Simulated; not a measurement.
# Sb4As2Se4, a composed functional: a self-consistent calculation at fixed positions

Program: an electronic-structure code (development build), plane waves with its own PAW datasets. The cell is a known structure type with other elements put in, at an estimated volume. It was generated, and needn't be a real material.

## Input

Lengths are in Å, energies in eV and positions fractional. Keys for the starting density, mixing and convergence are left out.

```yaml
crystal:
  lattice:
    - [0.0, 4.087581, 0.0]
    - [5.54957, -2.043791, 0.0]
    - [-0.048692, 2.043791, -11.663534]
  atoms:
    - { symbol: Sb, position: [0.9548, 0.7341, 0.8245] }
    - { symbol: Sb, position: [0.0452, 0.2659, 0.1755] }
    - { symbol: Sb, position: [0.8119, 0.2259, 0.6021] }
    - { symbol: Sb, position: [0.1881, 0.7741, 0.3979] }
    - { symbol: As, position: [0.3942, 0.7728, 0.9844] }
    - { symbol: As, position: [0.6058, 0.2272, 0.0156] }
    - { symbol: Se, position: [0.2114, 0.1852, 0.7624] }
    - { symbol: Se, position: [0.7886, 0.8148, 0.2376] }
    - { symbol: Se, position: [0.5937, 0.779, 0.5916] }
    - { symbol: Se, position: [0.4063, 0.221, 0.4084] }
kpoints:
  mp_grid: { grid: [5, 3, 2], shift: [0.0, 0.5, 0.5] }
magnetization:
  spin_polarized: false
scf:
  occupations: { method: fermi_dirac, width: 0.0476 }
  lower_state_search: "off"
hamiltonian:
  pseudopotentials: { kind: paw }
  xc: { exchange: { pbe: 0.51, rpbe: 0.49 }, correlation: lda }
basis:
  ecutwfc: 420
```

## Result

- Free energy: -58021.1852 eV per cell, -5802.1185 eV per atom (its zero depends on the PAW datasets)
- Energy extrapolated to zero smearing: -58021.1850 eV per cell
- Valence electrons: 154
- k-points at the start of the run: 15
- Spin: not polarised

Electrons near each atom are the smooth valence density's integral over a sphere (radii in Å: Sb 1.40, As 1.40, Se 1.40). The spheres may overlap, only waves up to 11 Å⁻¹ are summed, and the values aren't ionic charges.

| Atom | Electrons |
|---|---|
| Sb 1 | 13.03 |
| Sb 2 | 13.03 |
| Sb 3 | 13.02 |
| Sb 4 | 13.02 |
| As 5 | 13.94 |
| As 6 | 13.94 |
| Se 7 | 15.07 |
| Se 8 | 15.07 |
| Se 9 | 15.11 |
| Se 10 | 15.11 |

Long-wave Fourier components of the smooth valence density, as its integral over the cell times exp(-iG·r), in electrons:

| h k l | d, Å | Re | Im |
|---|---|---|---|
| 0 0 1 | 11.664 | -4.74 | 0.00 |
| 0 0 2 | 5.832 | 1.66 | 0.00 |
| 0 1 0 | 5.550 | 21.2 | 0.00 |
| 0 1 -1 | 5.019 | -4.45 | 0.00 |
| 0 1 1 | 5.003 | -2.96 | 0.00 |
| 0 1 -2 | 4.029 | 13.1 | 0.00 |
| 0 1 2 | 4.012 | -18.1 | 0.00 |
| 0 0 3 | 3.888 | 6.67 | 0.00 |
| 1 0 0 | 3.786 | -4.73 | 0.00 |
| 1 -1 1 | 3.786 | -4.73 | 0.00 |
| 1 0 1 | 3.784 | 3.61 | 0.00 |
| 1 -1 0 | 3.784 | 3.61 | 0.00 |
| 1 0 -1 | 3.442 | 1.02 | 0.00 |
| 1 -1 2 | 3.442 | 1.02 | 0.00 |

This state isn't known to be the ground state.
